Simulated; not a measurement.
# K2ScPb6Y, r2SCAN: a self-consistent calculation at fixed positions

Program: an electronic-structure code (development build), plane waves with its own PAW datasets. The cell is a known structure type with other elements put in, at an estimated volume. It was generated, and needn't be a real material.

## Input

Lengths are in Å, energies in eV and positions fractional. Keys for the starting density, mixing and convergence are left out.

```yaml
crystal:
  lattice:
    - [0.0, 5.066974, 5.066974]
    - [5.066974, 0.0, 5.066974]
    - [5.066974, 5.066974, 0.0]
  atoms:
    - { symbol: K, position: [0.25, 0.25, 0.25] }
    - { symbol: K, position: [0.75, 0.75, 0.75] }
    - { symbol: Sc, position: [0.0, 0.0, 0.0] }
    - { symbol: Pb, position: [0.7658, 0.2342, 0.2342] }
    - { symbol: Pb, position: [0.2342, 0.7658, 0.2342] }
    - { symbol: Pb, position: [0.2342, 0.7658, 0.7658] }
    - { symbol: Pb, position: [0.7658, 0.2342, 0.7658] }
    - { symbol: Pb, position: [0.2342, 0.2342, 0.7658] }
    - { symbol: Pb, position: [0.7658, 0.7658, 0.2342] }
    - { symbol: "Y", position: [0.5, 0.5, 0.5] }
kpoints:
  mp_grid: { grid: [3, 3, 3], shift: [0.0, 0.0, 0.0] }
magnetization:
  spin_polarized: false
scf:
  occupations: { method: fermi_dirac }
  lower_state_search: "off"
hamiltonian:
  pseudopotentials: { kind: paw }
  xc: r2scan
basis:
  ecutwfc: 500
```

## Result

- Free energy: -80602.9563 eV per cell, -8060.2956 eV per atom (its zero depends on the PAW datasets)
- Energy extrapolated to zero smearing: -80602.8838 eV per cell
- Valence electrons: 124
- k-points at the start of the run: 4
- Spin: not polarised

Electrons near each atom are the smooth valence density's integral over a sphere (radii in Å: K 1.40, Sc 1.40, Pb 1.40, Y 1.40). The spheres may overlap, only waves up to 11 Å⁻¹ are summed, and the values aren't ionic charges.

| Atom | Electrons |
|---|---|
| K 1 | 7.88 |
| K 2 | 7.88 |
| Sc 3 | 11.28 |
| Pb 4 | 12.33 |
| Pb 5 | 12.33 |
| Pb 6 | 12.33 |
| Pb 7 | 12.33 |
| Pb 8 | 12.33 |
| Pb 9 | 12.33 |
| Y 10 | 9.56 |

Long-wave Fourier components of the smooth valence density, as its integral over the cell times exp(-iG·r), in electrons:

| h k l | d, Å | Re | Im |
|---|---|---|---|
| 0 1 0 | 5.851 | 7.44 | 0.00 |
| 1 0 0 | 5.851 | 7.44 | 0.00 |
| 1 1 1 | 5.851 | 7.44 | 0.00 |
| 0 0 1 | 5.851 | 7.44 | 0.00 |
| 0 1 1 | 5.067 | 25.6 | 0.00 |
| 1 0 1 | 5.067 | 25.6 | 0.00 |
| 1 1 0 | 5.067 | 25.6 | 0.00 |
| 1 -1 0 | 3.583 | 8.50 | 0.00 |
| 1 2 1 | 3.583 | 8.50 | 0.00 |
| 2 1 1 | 3.583 | 8.50 | 0.00 |
| 0 1 -1 | 3.583 | 8.50 | 0.00 |
| 1 0 -1 | 3.583 | 8.50 | 0.00 |
| 1 1 2 | 3.583 | 8.50 | 0.00 |
| 0 2 1 | 3.055 | -0.24 | 0.00 |

This state isn't known to be the ground state.
